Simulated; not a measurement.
# Ir4Sb4Se4, r2SCAN: a self-consistent calculation at fixed positions

Program: an electronic-structure code (development build), plane waves with its own PAW datasets. The cell is a known structure type with other elements put in, at an estimated volume. It was generated, and needn't be a real material.

## Input

Lengths are in Å, energies in eV and positions fractional. Keys for the starting density, mixing and convergence are left out.

```yaml
crystal:
  lattice:
    - [6.111945, 0.0, 0.0]
    - [0.0, 6.111945, 0.0]
    - [0.0, 0.0, 6.111945]
  atoms:
    - { symbol: Ir, position: [0.9933, 0.2612, 0.0022] }
    - { symbol: Ir, position: [0.0067, 0.7388, 0.5022] }
    - { symbol: Ir, position: [0.5067, 0.2612, 0.5022] }
    - { symbol: Ir, position: [0.4933, 0.7388, 0.0022] }
    - { symbol: Sb, position: [0.3776, 0.6276, 0.3776] }
    - { symbol: Sb, position: [0.6224, 0.3724, 0.8776] }
    - { symbol: Sb, position: [0.1224, 0.6276, 0.8776] }
    - { symbol: Sb, position: [0.8776, 0.3724, 0.3776] }
    - { symbol: Se, position: [0.6224, 0.8724, 0.6224] }
    - { symbol: Se, position: [0.3776, 0.1276, 0.1224] }
    - { symbol: Se, position: [0.8776, 0.8724, 0.1224] }
    - { symbol: Se, position: [0.1224, 0.1276, 0.6224] }
kpoints:
  mp_grid: { grid: [3, 3, 3], shift: [0.5, 0.5, 0.5] }
magnetization:
  spin_polarized: false
scf:
  occupations: { method: fermi_dirac }
  lower_state_search: "off"
hamiltonian:
  pseudopotentials: { kind: paw }
  xc: r2scan
basis:
  ecutwfc: 500
```

## Result

- Free energy: -95709.4076 eV per cell, -7975.7840 eV per atom (its zero depends on the PAW datasets)
- Energy extrapolated to zero smearing: -95709.4075 eV per cell
- Valence electrons: 192
- k-points at the start of the run: 8
- Spin: not polarised

Electrons near each atom are the smooth valence density's integral over a sphere (radii in Å: Ir 1.40, Sb 1.40, Se 1.40). The spheres may overlap, only waves up to 11 Å⁻¹ are summed, and the values aren't ionic charges.

| Atom | Electrons |
|---|---|
| Ir 1 | 16.36 |
| Ir 2 | 16.36 |
| Ir 3 | 16.36 |
| Ir 4 | 16.36 |
| Sb 5 | 13.48 |
| Sb 6 | 13.48 |
| Sb 7 | 13.48 |
| Sb 8 | 13.48 |
| Se 9 | 15.20 |
| Se 10 | 15.20 |
| Se 11 | 15.20 |
| Se 12 | 15.20 |

Long-wave Fourier components of the smooth valence density, as the integral over the cell of the density times exp(-iG·r), in electrons:

| h k l | d, Å | Re | Im |
|---|---|---|---|
| 0 1 0 | 6.112 | -0.13 | 0.00 |
| 1 1 0 | 4.322 | -1.24 | 0.00 |
| 1 -1 0 | 4.322 | 1.24 | 0.00 |
| 1 1 1 | 3.529 | 2.09 | -13.3 |
| 1 1 -1 | 3.529 | -2.09 | -13.3 |
| 1 -1 1 | 3.529 | -2.09 | 13.3 |
| 1 -1 -1 | 3.529 | 2.09 | 13.3 |
| 0 0 2 | 3.056 | 43.5 | -9.25 |
| 0 2 0 | 3.056 | -43.0 | 0.00 |
| 2 0 0 | 3.056 | 43.3 | 0.00 |
| 0 1 2 | 2.733 | -2.67 | -50.9 |
| 0 1 -2 | 2.733 | -2.67 | 50.9 |
| 1 2 0 | 2.733 | -51.3 | 0.00 |
| 1 -2 0 | 2.733 | 51.3 | 0.00 |

This state isn't known to be the ground state.
